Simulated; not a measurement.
# La4Si4, r2SCAN: a self-consistent calculation at fixed positions

Program: an electronic-structure code (development build), plane waves with its own PAW datasets. The cell is strained, with displaced atoms. It was generated, and needn't be a real material.

## Input

Lengths are in Å, energies in eV and positions fractional. Keys for the starting density, mixing and convergence are left out.

```yaml
crystal:
  lattice:
    - [8.241126, 0.001501, -0.018903]
    - [0.000715, 3.953509, -0.01308]
    - [-0.013579, -0.019735, 5.960674]
  atoms:
    - { symbol: La, position: [0.1902, 0.233834, 0.106514] }
    - { symbol: La, position: [0.328518, 0.751557, 0.624143] }
    - { symbol: La, position: [0.662842, 0.312266, 0.405641] }
    - { symbol: La, position: [0.82054, 0.729299, 0.906156] }
    - { symbol: Si, position: [0.038893, 0.255568, 0.616566] }
    - { symbol: Si, position: [0.506834, 0.772657, 0.098572] }
    - { symbol: Si, position: [0.542972, 0.231589, 0.891953] }
    - { symbol: Si, position: [0.955314, 0.696743, 0.382462] }
kpoints:
  mp_grid: { grid: [3, 5, 3], shift: [0.5, 0.5, 0.0] }
magnetization:
  spin_polarized: false
scf:
  occupations: { method: gaussian, width: 0.1985 }
  lower_state_search: "off"
hamiltonian:
  pseudopotentials: { kind: paw }
  xc: r2scan
basis:
  ecutwfc: 500
```

## Result

- Free energy: -27620.1066 eV per cell, -3452.5133 eV per atom (its zero depends on the PAW datasets)
- Energy extrapolated to zero smearing: -27620.0391 eV per cell
- Valence electrons: 60
- k-points at the start of the run: 23
- Spin: not polarised

Electrons near each atom are the smooth valence density's integral over a sphere (radii in Å: La 1.40, Si 1.40). The spheres may overlap, only waves up to 11 Å⁻¹ are summed, and the values aren't ionic charges.

| Atom | Electrons |
|---|---|
| La 1 | 8.24 |
| La 2 | 8.28 |
| La 3 | 8.33 |
| La 4 | 8.32 |
| Si 5 | 3.40 |
| Si 6 | 3.66 |
| Si 7 | 3.65 |
| Si 8 | 3.42 |

Long-wave Fourier components of the smooth valence density, as its integral over the cell times exp(-iG·r), in electrons:

| h k l | d, Å | Re | Im |
|---|---|---|---|
| 1 0 0 | 8.241 | -1.99 | 0.71 |
| 0 0 1 | 5.960 | 0.98 | 0.81 |
| 1 0 -1 | 4.840 | 1.80 | 0.42 |
| 1 0 1 | 4.819 | 3.14 | -0.14 |
| 2 0 0 | 4.120 | -7.11 | -0.93 |
| 0 1 0 | 3.953 | -2.59 | 0.33 |
| 1 1 0 | 3.565 | -1.50 | -2.68 |
| 1 -1 0 | 3.564 | 1.08 | -3.11 |
| 2 0 -1 | 3.397 | 6.70 | 0.63 |
| 2 0 1 | 3.382 | -9.16 | 0.26 |
| 0 1 -1 | 3.305 | 9.32 | -0.04 |
| 0 1 1 | 3.285 | -5.31 | 1.35 |
| 1 1 -1 | 3.070 | -11.2 | -0.30 |
| 1 -1 1 | 3.064 | 8.50 | -1.22 |

This state isn't known to be the ground state.
